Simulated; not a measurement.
# Ga4MnBr, PBE with spin-orbit coupling: a self-consistent calculation at fixed positions

Program: an electronic-structure code (development build), plane waves with its own PAW datasets. The cell is a known structure type with other elements put in, at an estimated volume. It was generated, and needn't be a real material.

## Input

Lengths are in Å, energies in eV and positions fractional. Keys for the starting density, mixing and convergence are left out.

```yaml
crystal:
  lattice:
    - [4.392044, 0.0, 0.0]
    - [-2.196022, 3.803623, 0.0]
    - [0.0, 0.0, 6.991376]
  atoms:
    - { symbol: Ga, position: [0.6667, 0.3333, 0.22249] }
    - { symbol: Ga, position: [0.6666, 0.3333, 0.77751] }
    - { symbol: Ga, position: [0.3333, 0.6667, 0.30839] }
    - { symbol: Ga, position: [0.3334, 0.6667, 0.69161] }
    - { symbol: Mn, position: [0.0, 0.0, 0.0] }
    - { symbol: Br, position: [0.0, 0.0, 0.5] }
kpoints:
  mp_grid: { grid: [5, 5, 3], shift: [0.0, 0.0, 0.0] }
magnetization:
  noncollinear: true
  spin_orbit: true
scf:
  occupations: { method: methfessel_paxton, width: 0.1921 }
hamiltonian:
  pseudopotentials: { kind: paw_fr }
  xc: pbe
total_charge: -1
basis:
  ecutwfc: 420
```

## Result

- Free energy: -21800.9399 eV per cell, -3633.4900 eV per atom (its zero depends on the PAW datasets)
- Energy extrapolated to zero smearing: -21800.9311 eV per cell
- Valence electrons: 75
- k-points at the start of the run: 24
- Spin: spinor wavefunctions, with every site's spin moment under 0.01 μB

Electrons near each atom are the smooth valence density's integral over a sphere (radii in Å: Ga 1.40, Mn 1.40, Br 1.40). The spheres may overlap, only waves up to 11 Å⁻¹ are summed, and the values aren't ionic charges.

| Atom | Electrons |
|---|---|
| Ga 1 | 12.05 |
| Ga 2 | 12.05 |
| Ga 3 | 12.07 |
| Ga 4 | 12.07 |
| Mn 5 | 14.06 |
| Br 6 | 6.23 |

Long-wave Fourier components of the smooth valence density, as its integral over the cell times exp(-iG·r), in electrons:

| h k l | d, Å | Re | Im |
|---|---|---|---|
| 0 0 1 | 6.991 | 3.53 | 0.00 |
| 0 1 0 | 3.804 | -4.54 | 0.00 |
| 1 0 0 | 3.804 | -4.55 | 0.00 |
| 1 -1 0 | 3.804 | -4.55 | 0.00 |
| 0 0 2 | 3.496 | -18.1 | 0.00 |
| 0 1 1 | 3.341 | 9.43 | -8.84 |
| 0 1 -1 | 3.341 | 9.43 | -8.84 |
| 1 0 1 | 3.341 | 9.43 | 8.82 |
| 1 0 -1 | 3.341 | 9.43 | 8.84 |
| 1 -1 1 | 3.341 | 9.43 | -8.82 |
| 1 -1 -1 | 3.341 | 9.43 | -8.84 |
| 0 1 2 | 2.574 | 25.3 | 2.88 |
| 0 1 -2 | 2.574 | 25.3 | 2.88 |
| 1 0 2 | 2.574 | 25.3 | -2.88 |

A later search on this cell and these settings reached a state 319 meV per atom lower, so the state above isn't the ground state.
